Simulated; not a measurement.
# Pr2In2Se4C2, r2SCAN: a self-consistent calculation at fixed positions

Program: an electronic-structure code (development build), plane waves with its own PAW datasets. The cell is a known structure type with other elements put in, at an estimated volume. It was generated, and needn't be a real material.

## Input

Lengths are in Å, energies in eV and positions fractional. Keys for the starting density, mixing and convergence are left out.

```yaml
crystal:
  lattice:
    - [4.093251, 0.0, 0.0]
    - [0.0, 4.094704, 0.0]
    - [0.0, 0.0, 13.053063]
  atoms:
    - { symbol: Pr, position: [0.25, 0.25, 0.09593] }
    - { symbol: Pr, position: [0.75, 0.75, 0.90407] }
    - { symbol: In, position: [0.25, 0.25, 0.60858] }
    - { symbol: In, position: [0.75, 0.75, 0.39142] }
    - { symbol: Se, position: [0.25, 0.25, 0.4121] }
    - { symbol: Se, position: [0.75, 0.75, 0.5879] }
    - { symbol: Se, position: [0.25, 0.25, 0.79446] }
    - { symbol: Se, position: [0.75, 0.75, 0.20554] }
    - { symbol: C, position: [0.75, 0.25, 0.0] }
    - { symbol: C, position: [0.25, 0.75, 0.0] }
kpoints:
  mp_grid: { grid: [5, 5, 2], shift: [0.0, 0.0, 0.5] }
magnetization:
  spin_polarized: false
scf:
  occupations: { method: cold, width: 0.0714 }
  lower_state_search: standard
hamiltonian:
  pseudopotentials: { kind: paw }
  xc: r2scan
basis:
  ecutwfc: 500
```

## Result

- Free energy: -47540.0713 eV per cell, -4754.0071 eV per atom (its zero depends on the PAW datasets)
- Energy extrapolated to zero smearing: -47540.0728 eV per cell
- Valence electrons: 124
- k-points at the start of the run: 9
- Spin: not polarised

Electrons near each atom are the smooth valence density's integral over a sphere (radii in Å: Pr 1.40, In 1.40, Se 1.40, C 1.06). The spheres may overlap, only waves up to 11 Å⁻¹ are summed, and the values aren't ionic charges.

| Atom | Electrons |
|---|---|
| Pr 1 | 10.52 |
| Pr 2 | 10.52 |
| In 3 | 11.44 |
| In 4 | 11.44 |
| Se 5 | 15.12 |
| Se 6 | 15.12 |
| Se 7 | 15.10 |
| Se 8 | 15.10 |
| C 9 | 3.60 |
| C 10 | 3.60 |

Long-wave Fourier components of the smooth valence density, as its integral over the cell times exp(-iG·r), in electrons:

| h k l | d, Å | Re | Im |
|---|---|---|---|
| 0 0 1 | 13.053 | -9.24 | 0.00 |
| 0 0 2 | 6.527 | 7.86 | 0.00 |
| 0 0 3 | 4.351 | -5.80 | 0.00 |
| 0 1 1 | 3.907 | 14.0 | 0.00 |
| 0 1 -1 | 3.907 | -14.0 | 0.00 |
| 1 0 1 | 3.906 | 14.0 | 0.00 |
| 1 0 -1 | 3.906 | -14.0 | 0.00 |
| 0 1 2 | 3.469 | 4.97 | 0.00 |
| 0 1 -2 | 3.469 | -4.97 | 0.00 |
| 1 0 2 | 3.468 | 4.97 | 0.00 |
| 1 0 -2 | 3.468 | -4.97 | 0.00 |
| 0 0 4 | 3.263 | -22.0 | 0.00 |
| 0 1 3 | 2.982 | -33.8 | 0.00 |
| 0 1 -3 | 2.982 | 33.8 | 0.00 |

This state isn't known to be the ground state.
